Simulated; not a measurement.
# Fe2C2O6, a composed functional: a self-consistent calculation at fixed positions

Program: an electronic-structure code (development build), plane waves with its own PAW datasets. The cell is strained, with displaced atoms. It was generated, and needn't be a real material.

## Input

Lengths are in Å, energies in eV and positions fractional. Keys for the starting density, mixing and convergence are left out.

```yaml
crystal:
  lattice:
    - [4.5268, -0.012759, 0.112016]
    - [-2.27445, 3.908383, -0.103703]
    - [-2.156462, 1.25266, 4.304253]
  atoms:
    - { symbol: Fe, position: [0.002207, 0.999219, 0.001096] }
    - { symbol: Fe, position: [0.507901, 0.49323, 0.517472] }
    - { symbol: C, position: [0.252164, 0.747104, 0.752469] }
    - { symbol: C, position: [0.768417, 0.262637, 0.254309] }
    - { symbol: O, position: [0.511422, 0.74284, 0.742085] }
    - { symbol: O, position: [0.2619, 0.032912, 0.759402] }
    - { symbol: O, position: [0.975462, 0.473598, 0.759693] }
    - { symbol: O, position: [0.469231, 0.24893, 0.246376] }
    - { symbol: O, position: [0.737724, 0.983673, 0.239846] }
    - { symbol: O, position: [0.037084, 0.533523, 0.24861] }
kpoints:
  mp_grid: { grid: [5, 5, 4], shift: [0.5, 0.5, 0.5] }
magnetization:
  spin_polarized: false
scf:
  occupations: { method: fermi_dirac }
  lower_state_search: "off"
hamiltonian:
  pseudopotentials: { kind: paw }
  xc:
    exchange: { pbe: { weight: 1.0, kappa: 0.558, mu: 0.2611 } }
    correlation: lda
basis:
  ecutwfc: 420
```

## Result

- Free energy: -13002.9707 eV per cell, -1300.2971 eV per atom (its zero depends on the PAW datasets)
- Energy extrapolated to zero smearing: -13002.9671 eV per cell
- Valence electrons: 76
- k-points at the start of the run: 50
- Spin: not polarised

Electrons near each atom are the smooth valence density's integral over a sphere (radii in Å: Fe 1.40, C 1.06, O 0.95). The spheres may overlap, only waves up to 11 Å⁻¹ are summed, and the values aren't ionic charges.

| Atom | Electrons |
|---|---|
| Fe 1 | 16.39 |
| Fe 2 | 16.48 |
| C 3 | 6.54 |
| C 4 | 6.46 |
| O 5 | 6.19 |
| O 6 | 6.09 |
| O 7 | 6.13 |
| O 8 | 6.03 |
| O 9 | 6.14 |
| O 10 | 6.15 |

Long-wave Fourier components of the smooth valence density, as its integral over the cell times exp(-iG·r), in electrons:

| h k l | d, Å | Re | Im |
|---|---|---|---|
| 0 0 1 | 4.371 | 0.91 | 1.35 |
| 1 0 0 | 3.774 | -0.59 | -0.56 |
| 0 1 0 | 3.764 | -0.36 | -0.79 |
| 1 -1 -1 | 3.700 | -0.40 | -0.87 |
| 1 -1 0 | 3.450 | 12.4 | -0.96 |
| 0 1 1 | 3.317 | 13.6 | -1.37 |
| 1 0 -1 | 3.310 | 13.6 | 0.83 |
| 1 0 1 | 2.550 | 29.6 | -2.13 |
| 0 1 -1 | 2.541 | 29.3 | 1.63 |
| 1 -1 -2 | 2.449 | 27.9 | 1.48 |
| 2 -1 -1 | 2.261 | 12.8 | -1.17 |
| 1 -2 -1 | 2.259 | 12.6 | -1.09 |
| 1 1 0 | 2.250 | 12.6 | 0.00 |
| 1 -1 1 | 2.238 | 0.07 | 1.56 |

This state isn't known to be the ground state.
